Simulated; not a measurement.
# Na2Be2H6, a composed functional: a self-consistent calculation at fixed positions

Program: an electronic-structure code (development build), plane waves with its own PAW datasets. The cell is a slab in vacuum. It was generated, and needn't be a real material.

## Input

Lengths are in Å, energies in eV and positions fractional. Keys for the starting density, mixing and convergence are left out.

```yaml
crystal:
  lattice:
    - [4.525644, 0.0, 0.0]
    - [-0.105929, -3.172185, 0.0]
    - [0.0, 0.0, 12.514741]
  atoms:
    - { symbol: Na, position: [0.641225, 0.524612, 0.042228] }
    - { symbol: Na, position: [0.13795, 0.545176, 0.231041] }
    - { symbol: Be, position: [0.126742, 0.008202, 0.043315] }
    - { symbol: Be, position: [0.652682, 0.980863, 0.223254] }
    - { symbol: H, position: [0.36487, 0.979896, 0.143226] }
    - { symbol: H, position: [0.876847, 0.988716, 0.324475] }
    - { symbol: H, position: [0.875783, 0.954112, 0.12407] }
    - { symbol: H, position: [0.370781, 0.003485, 0.318222] }
    - { symbol: H, position: [0.127905, 0.493328, 0.038333] }
    - { symbol: H, position: [0.635996, 0.495421, 0.227267] }
kpoints:
  mp_grid: { grid: [4, 6, 1], shift: [0.0, 0.0, 0.0] }
magnetization:
  spin_polarized: false
scf:
  occupations: { method: fermi_dirac }
  lower_state_search: "off"
hamiltonian:
  pseudopotentials: { kind: paw }
  xc: { exchange: r2scan, correlation: pbesol }
basis:
  ecutwfc: 500
```

## Result

- Free energy: -3262.9790 eV per cell, -326.2979 eV per atom (its zero depends on the PAW datasets)
- Energy extrapolated to zero smearing: -3262.9430 eV per cell
- Valence electrons: 28
- k-points at the start of the run: 14
- Spin: not polarised

Electrons near each atom are the smooth valence density's integral over a sphere (radii in Å: Na 1.40, Be 1.31, H 0.66). The spheres may overlap, only waves up to 11 Å⁻¹ are summed, and the values aren't ionic charges.

| Atom | Electrons |
|---|---|
| Na 1 | 8.45 |
| Na 2 | 8.51 |
| Be 3 | 2.05 |
| Be 4 | 2.24 |
| H 5 | 0.70 |
| H 6 | 0.61 |
| H 7 | 0.75 |
| H 8 | 0.60 |
| H 9 | 0.70 |
| H 10 | 0.72 |

Long-wave Fourier components of the smooth valence density, as its integral over the cell times exp(-iG·r), in electrons:

| h k l | d, Å | Re | Im |
|---|---|---|---|
| 0 0 1 | 12.515 | 13.0 | -17.9 |
| 0 0 2 | 6.257 | -2.58 | -8.38 |
| 1 0 0 | 4.523 | 0.38 | 0.17 |
| 1 0 1 | 4.254 | -5.85 | 1.09 |
| 1 0 -1 | 4.254 | 0.28 | 6.51 |
| 0 0 3 | 4.172 | 3.38 | 1.35 |
| 1 0 2 | 3.666 | -4.93 | 8.96 |
| 1 0 -2 | 3.666 | -7.60 | 7.03 |
| 0 1 0 | 3.172 | -10.6 | 3.32 |
| 0 0 4 | 3.129 | 9.39 | -4.46 |
| 0 1 1 | 3.075 | -4.61 | 7.29 |
| 0 1 -1 | 3.075 | -9.54 | -4.55 |
| 1 0 3 | 3.067 | 3.87 | 10.0 |
| 1 0 -3 | 3.067 | -10.6 | -1.15 |

This state isn't known to be the ground state.
